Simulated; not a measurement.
# W3Al6, PBE: a self-consistent calculation at fixed positions

Program: an electronic-structure code (development build), plane waves with its own PAW datasets. The cell is strained, with displaced atoms. It was generated, and needn't be a real material.

## Input

Lengths are in Å, energies in eV and positions fractional. Keys for the starting density, mixing and convergence are left out.

```yaml
crystal:
  lattice:
    - [4.758784, 0.028557, 0.023501]
    - [-2.354661, 4.085529, -0.038542]
    - [0.032736, -0.043094, 6.80522]
  atoms:
    - { symbol: W, position: [0.524831, 0.585566, 0.182007] }
    - { symbol: W, position: [0.005372, 0.514987, 0.793112] }
    - { symbol: W, position: [0.475283, 0.957825, 0.504896] }
    - { symbol: Al, position: [0.790803, 0.162606, 0.149284] }
    - { symbol: Al, position: [0.692765, 0.860237, 0.875103] }
    - { symbol: Al, position: [0.871006, 0.717018, 0.516661] }
    - { symbol: Al, position: [0.16489, 0.855533, 0.159657] }
    - { symbol: Al, position: [0.290011, 0.147757, 0.833946] }
    - { symbol: Al, position: [0.149655, 0.336929, 0.505992] }
kpoints:
  mp_grid: { grid: [4, 5, 3], shift: [0.5, 0.5, 0.5] }
magnetization:
  spin_polarized: false
scf:
  occupations: { method: fermi_dirac }
  lower_state_search: "off"
hamiltonian:
  pseudopotentials: { kind: paw }
  xc: pbe
basis:
  ecutwfc: 420
```

## Result

- Free energy: -34376.7362 eV per cell, -3819.6374 eV per atom (its zero depends on the PAW datasets)
- Energy extrapolated to zero smearing: -34376.6622 eV per cell
- Valence electrons: 60
- k-points at the start of the run: 30
- Spin: not polarised

Electrons near each atom are the smooth valence density's integral over a sphere (radii in Å: W 1.40, Al 1.40). The spheres may overlap, only waves up to 11 Å⁻¹ are summed, and the values aren't ionic charges.

| Atom | Electrons |
|---|---|
| W 1 | 12.69 |
| W 2 | 12.71 |
| W 3 | 12.58 |
| Al 4 | 2.71 |
| Al 5 | 2.81 |
| Al 6 | 2.80 |
| Al 7 | 2.56 |
| Al 8 | 2.55 |
| Al 9 | 2.77 |

Long-wave Fourier components of the smooth valence density, as its integral over the cell times exp(-iG·r), in electrons:

| h k l | d, Å | Re | Im |
|---|---|---|---|
| 0 0 1 | 6.804 | -3.11 | 1.20 |
| 1 0 0 | 4.137 | -7.67 | -0.33 |
| 0 1 0 | 4.099 | -6.55 | 8.66 |
| 1 -1 0 | 4.094 | -9.05 | 4.15 |
| 1 0 1 | 3.538 | 7.93 | 17.4 |
| 1 0 -1 | 3.532 | 4.38 | -12.8 |
| 0 1 -1 | 3.532 | -15.0 | 1.11 |
| 1 -1 1 | 3.531 | 12.2 | -13.9 |
| 0 1 1 | 3.491 | -8.32 | -1.57 |
| 1 -1 -1 | 3.485 | 5.45 | 14.5 |
| 0 0 2 | 3.402 | -3.72 | -2.86 |
| 1 -1 2 | 2.636 | -2.46 | -6.92 |
| 0 1 -2 | 2.635 | 12.3 | -1.41 |
| 1 0 2 | 2.631 | -6.27 | 6.52 |

This state isn't known to be the ground state.
